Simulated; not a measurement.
# Ca2In4P4, PBE: a self-consistent calculation at fixed positions

Program: an electronic-structure code (development build), plane waves with its own PAW datasets. The cell is strained, with displaced atoms. It was generated, and needn't be a real material.

## Input

Lengths are in Å, energies in eV and positions fractional. Keys for the starting density, mixing and convergence are left out.

```yaml
crystal:
  lattice:
    - [2.061147, 3.482352, 0.009586]
    - [-2.043022, 3.471888, -0.015806]
    - [0.109902, -0.015541, 17.786062]
  atoms:
    - { symbol: Ca, position: [0.012744, 0.986659, 0.492227] }
    - { symbol: Ca, position: [0.017563, 0.00063, 0.001387] }
    - { symbol: In, position: [0.678505, 0.658266, 0.328581] }
    - { symbol: In, position: [0.340707, 0.312523, 0.82702] }
    - { symbol: In, position: [0.652242, 0.669928, 0.170962] }
    - { symbol: In, position: [0.338955, 0.307618, 0.670406] }
    - { symbol: P, position: [0.298325, 0.350435, 0.392807] }
    - { symbol: P, position: [0.667728, 0.663733, 0.895805] }
    - { symbol: P, position: [0.322588, 0.347469, 0.108395] }
    - { symbol: P, position: [0.709787, 0.634788, 0.606033] }
kpoints:
  mp_grid: { grid: [5, 5, 1], shift: [0.5, 0.0, 0.5] }
magnetization:
  spin_polarized: false
scf:
  occupations: { method: fermi_dirac, width: 0.017 }
  lower_state_search: "off"
hamiltonian:
  pseudopotentials: { kind: paw }
  xc: pbe
basis:
  ecutwfc: 420
```

## Result

- Free energy: -29053.7220 eV per cell, -2905.3722 eV per atom (its zero depends on the PAW datasets)
- Energy extrapolated to zero smearing: -29053.7220 eV per cell
- Valence electrons: 92
- k-points at the start of the run: 13
- Spin: not polarised

Electrons near each atom are the smooth valence density's integral over a sphere (radii in Å: Ca 1.40, In 1.40, P 1.39). The spheres may overlap, only waves up to 11 Å⁻¹ are summed, and the values aren't ionic charges.

| Atom | Electrons |
|---|---|
| Ca 1 | 8.42 |
| Ca 2 | 8.41 |
| In 3 | 11.52 |
| In 4 | 11.48 |
| In 5 | 11.52 |
| In 6 | 11.51 |
| P 7 | 4.59 |
| P 8 | 4.51 |
| P 9 | 4.56 |
| P 10 | 4.52 |

Long-wave Fourier components of the smooth valence density, as the integral over the cell of the density times exp(-iG·r), in electrons:

| h k l | d, Å | Re | Im |
|---|---|---|---|
| 0 0 1 | 17.785 | -0.12 | -0.64 |
| 0 0 2 | 8.893 | -4.22 | 0.43 |
| 0 0 3 | 5.928 | 0.17 | -1.41 |
| 0 0 4 | 4.446 | -12.4 | 1.11 |
| 0 0 5 | 3.557 | 0.62 | -1.24 |
| 1 0 0 | 3.542 | -9.09 | -1.02 |
| 0 1 0 | 3.526 | -8.48 | -0.77 |
| 1 0 1 | 3.481 | 18.5 | -1.23 |
| 1 1 0 | 3.477 | -10.9 | -1.88 |
| 1 0 -1 | 3.468 | -21.2 | 0.36 |
| 0 1 -1 | 3.467 | -21.3 | -1.82 |
| 0 1 1 | 3.451 | 22.3 | 1.81 |
| 1 1 -1 | 3.414 | 20.8 | 1.01 |
| 1 1 1 | 3.411 | -19.1 | -2.80 |

This state isn't known to be the ground state.
